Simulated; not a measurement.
# La4S8Si2, r2SCAN: a self-consistent calculation at fixed positions

Program: an electronic-structure code (development build), plane waves with its own PAW datasets. The cell is a known structure type with other elements put in, at an estimated volume. It was generated, and needn't be a real material.

## Input

Lengths are in Å, energies in eV and positions fractional. Keys for the starting density, mixing and convergence are left out.

```yaml
crystal:
  lattice:
    - [6.408225, 0.0, 0.0]
    - [0.0, 6.485217, 0.0]
    - [-2.556023, 0.0, 7.667156]
  atoms:
    - { symbol: La, position: [0.78518, 0.25, 0.45238] }
    - { symbol: La, position: [0.21482, 0.75, 0.54762] }
    - { symbol: S, position: [0.0053, 0.0, 0.2361] }
    - { symbol: S, position: [0.9947, 0.5, 0.7639] }
    - { symbol: S, position: [0.9947, 0.0, 0.7639] }
    - { symbol: S, position: [0.0053, 0.5, 0.2361] }
    - { symbol: S, position: [0.4166, 0.25, 0.1353] }
    - { symbol: S, position: [0.5834, 0.75, 0.8647] }
    - { symbol: La, position: [0.72205, 0.25, 0.92783] }
    - { symbol: La, position: [0.27795, 0.75, 0.07217] }
    - { symbol: S, position: [0.3853, 0.25, 0.5625] }
    - { symbol: S, position: [0.6147, 0.75, 0.4375] }
    - { symbol: Si, position: [0.2187, 0.25, 0.2964] }
    - { symbol: Si, position: [0.7813, 0.75, 0.7036] }
kpoints:
  mp_grid: { grid: [3, 3, 3], shift: [0.0, 0.5, 0.0] }
magnetization:
  spin_polarized: false
scf:
  occupations: { method: fermi_dirac }
  lower_state_search: "off"
hamiltonian:
  pseudopotentials: { kind: paw }
  xc: r2scan
total_charge: 2
basis:
  ecutwfc: 500
```

## Result

- Free energy: -33627.4862 eV per cell, -2401.9633 eV per atom (its zero depends on the PAW datasets)
- Energy extrapolated to zero smearing: -33627.3937 eV per cell
- Valence electrons: 98
- k-points at the start of the run: 10
- Spin: not polarised

Electrons near each atom are the smooth valence density's integral over a sphere (radii in Å: La 1.40, S 1.32, Si 1.40). The spheres may overlap, only waves up to 11 Å⁻¹ are summed, and the values aren't ionic charges.

| Atom | Electrons |
|---|---|
| La 1 | 8.10 |
| La 2 | 8.10 |
| S 3 | 5.54 |
| S 4 | 5.54 |
| S 5 | 5.54 |
| S 6 | 5.54 |
| S 7 | 5.49 |
| S 8 | 5.49 |
| La 9 | 8.05 |
| La 10 | 8.05 |
| S 11 | 5.47 |
| S 12 | 5.47 |
| Si 13 | 4.39 |
| Si 14 | 4.39 |

Long-wave Fourier components of the smooth valence density, as its integral over the cell times exp(-iG·r), in electrons:

| h k l | d, Å | Re | Im |
|---|---|---|---|
| 0 0 1 | 7.667 | -3.91 | 0.00 |
| 1 0 0 | 6.079 | 5.69 | 0.00 |
| 1 0 -1 | 5.726 | 6.02 | 0.00 |
| 0 1 1 | 4.952 | -5.92 | 0.00 |
| 0 1 -1 | 4.952 | 5.92 | 0.00 |
| 1 1 0 | 4.435 | 11.7 | 0.00 |
| 1 -1 0 | 4.435 | -11.7 | 0.00 |
| 1 1 -1 | 4.292 | 2.28 | 0.00 |
| 1 -1 -1 | 4.292 | -2.28 | 0.00 |
| 1 0 1 | 4.165 | -9.06 | 0.00 |
| 1 0 -2 | 3.836 | 2.70 | 0.00 |
| 0 0 2 | 3.834 | 2.92 | 0.00 |
| 1 1 1 | 3.505 | 2.64 | 0.00 |
| 1 -1 1 | 3.505 | -2.64 | 0.00 |

This state isn't known to be the ground state.
